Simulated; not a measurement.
# CaSnB2O6, r2SCAN: a self-consistent calculation at fixed positions

Program: an electronic-structure code (development build), plane waves with its own PAW datasets. The cell is strained, with displaced atoms. It was generated, and needn't be a real material.

## Input

Lengths are in Å, energies in eV and positions fractional. Keys for the starting density, mixing and convergence are left out.

```yaml
crystal:
  lattice:
    - [2.515839, 4.358165, -0.007068]
    - [-2.493691, 4.345378, -0.0053]
    - [-2.503024, 1.436315, 5.488315]
  atoms:
    - { symbol: Ca, position: [0.001572, 0.0258, 0.984843] }
    - { symbol: Sn, position: [0.485912, 0.019472, 0.502991] }
    - { symbol: B, position: [0.208829, 0.548472, 0.712859] }
    - { symbol: B, position: [0.765272, 0.501107, 0.271632] }
    - { symbol: O, position: [0.518857, 0.18767, 0.725228] }
    - { symbol: O, position: [0.29397, 0.763814, 0.721234] }
    - { symbol: O, position: [0.911062, 0.557548, 0.689472] }
    - { symbol: O, position: [0.465578, 0.802095, 0.265649] }
    - { symbol: O, position: [0.744861, 0.203301, 0.25161] }
    - { symbol: O, position: [0.085942, 0.444374, 0.28345] }
kpoints:
  mp_grid: { grid: [4, 5, 4], shift: [0.0, 0.5, 0.0] }
magnetization:
  spin_polarized: false
scf:
  occupations: { method: fermi_dirac }
  lower_state_search: "off"
hamiltonian:
  pseudopotentials: { kind: paw }
  xc: r2scan
basis:
  ecutwfc: 500
```

## Result

- Free energy: -11592.7351 eV per cell, -1159.2735 eV per atom (its zero depends on the PAW datasets)
- Energy extrapolated to zero smearing: -11592.7351 eV per cell
- Valence electrons: 66
- k-points at the start of the run: 42
- Spin: not polarised

Electrons near each atom are the smooth valence density's integral over a sphere (radii in Å: Ca 1.40, Sn 1.40, B 1.15, O 0.95). The spheres may overlap, only waves up to 11 Å⁻¹ are summed, and the values aren't ionic charges.

| Atom | Electrons |
|---|---|
| Ca 1 | 8.45 |
| Sn 2 | 12.74 |
| B 3 | 4.11 |
| B 4 | 3.75 |
| O 5 | 5.79 |
| O 6 | 5.92 |
| O 7 | 5.84 |
| O 8 | 5.79 |
| O 9 | 5.72 |
| O 10 | 5.86 |

Long-wave Fourier components of the smooth valence density, as the integral over the cell of the density times exp(-iG·r), in electrons:

| h k l | d, Å | Re | Im |
|---|---|---|---|
| 0 0 1 | 5.489 | -9.88 | 0.45 |
| 1 1 0 | 4.210 | -5.51 | -1.21 |
| 1 0 0 | 4.205 | -5.39 | -1.10 |
| 0 1 1 | 4.189 | -4.37 | -0.55 |
| 1 0 -1 | 3.850 | 8.85 | 2.16 |
| 1 1 1 | 3.843 | 10.8 | -1.46 |
| 0 1 0 | 3.835 | 8.99 | -1.43 |
| 1 1 -1 | 2.995 | 21.6 | -1.09 |
| 1 0 1 | 2.988 | 17.4 | 0.30 |
| 0 1 2 | 2.983 | 19.0 | -0.26 |
| 0 0 2 | 2.745 | -12.7 | -2.58 |
| 1 0 -2 | 2.629 | 0.16 | -1.47 |
| 0 1 -1 | 2.623 | 3.14 | -1.01 |
| 1 1 2 | 2.623 | -0.25 | 0.87 |

This state isn't known to be the ground state.
